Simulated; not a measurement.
# Sb2Cd2Br2Se4, a composed functional: a self-consistent calculation at fixed positions

Program: an electronic-structure code (development build), plane waves with its own PAW datasets. The cell is a known structure type with other elements put in, then strained and with its atoms displaced. It was generated, and needn't be a real material.

## Input

Lengths are in Å, energies in eV and positions fractional. Keys for the starting density, mixing and convergence are left out.

```yaml
crystal:
  lattice:
    - [0.009516, 3.89898, -0.002154]
    - [6.415484, -1.93383, 0.013656]
    - [0.166957, 0.005746, -9.588976]
  atoms:
    - { symbol: Sb, position: [0.277667, 0.57266, 0.300552] }
    - { symbol: Sb, position: [0.685453, 0.412749, 0.680117] }
    - { symbol: Cd, position: [0.994855, 0.009416, 0.985231] }
    - { symbol: Cd, position: [0.979268, 0.004434, 0.49985] }
    - { symbol: Br, position: [0.357557, 0.743156, 0.921336] }
    - { symbol: Br, position: [0.655283, 0.257215, 0.071383] }
    - { symbol: Se, position: [0.355981, 0.725345, 0.54808] }
    - { symbol: Se, position: [0.656544, 0.290835, 0.451687] }
    - { symbol: Se, position: [0.933722, 0.836694, 0.259686] }
    - { symbol: Se, position: [0.081433, 0.163628, 0.737325] }
kpoints:
  mp_grid: { grid: [3, 2, 1], shift: [0, 0, 0] }
magnetization:
  spin_polarized: false
scf:
  occupations: { method: gaussian, width: 0.2202 }
hamiltonian:
  pseudopotentials: { kind: paw }
  xc: { preset: r2scan0, exx: 0.169 }
basis:
  ecutwfc: 500
```

## Result

The hybrid ran on the mesh above. Its free energy and density were then corrected to a 5×3×2 mesh, by adding the change that an r2SCAN run showed between the two meshes.

- Free energy: -57033.9812 eV per cell, -5703.3981 eV per atom (its zero depends on the PAW datasets)
- Valence electrons: 148
- k-points at the start of the run: 4
- Spin: not polarised

Electrons near each atom are the smooth valence density's integral over a sphere (radii in Å: Sb 1.40, Cd 1.40, Br 1.40, Se 1.40). The spheres may overlap, only waves up to 11 Å⁻¹ are summed, and the values aren't ionic charges.

| Atom | Electrons |
|---|---|
| Sb 1 | 13.01 |
| Sb 2 | 13.18 |
| Cd 3 | 18.75 |
| Cd 4 | 18.91 |
| Br 5 | 6.16 |
| Br 6 | 6.18 |
| Se 7 | 15.18 |
| Se 8 | 15.33 |
| Se 9 | 15.21 |
| Se 10 | 15.32 |

Long-wave Fourier components of the smooth valence density, as its integral over the cell times exp(-iG·r), in electrons:

| h k l | d, Å | Re | Im |
|---|---|---|---|
| 0 0 1 | 9.589 | -30.3 | 1.36 |
| 0 1 0 | 6.419 | 21.9 | -2.26 |
| 0 1 1 | 5.373 | 33.5 | 3.20 |
| 0 1 -1 | 5.297 | -10.0 | -2.59 |
| 0 0 2 | 4.795 | 17.8 | 0.86 |
| 0 1 2 | 3.870 | 24.1 | 1.55 |
| 0 1 -2 | 3.813 | 29.0 | -4.83 |
| 1 0 0 | 3.736 | 27.3 | 1.53 |
| 1 -1 0 | 3.726 | 23.8 | 2.52 |
| 1 0 1 | 3.487 | 11.7 | -3.84 |
| 1 -1 -1 | 3.477 | 12.6 | -2.68 |
| 1 0 -1 | 3.474 | 8.54 | -0.94 |
| 1 -1 1 | 3.469 | 7.90 | 3.63 |
| 0 2 0 | 3.210 | 0.07 | 0.63 |

This state isn't known to be the ground state.
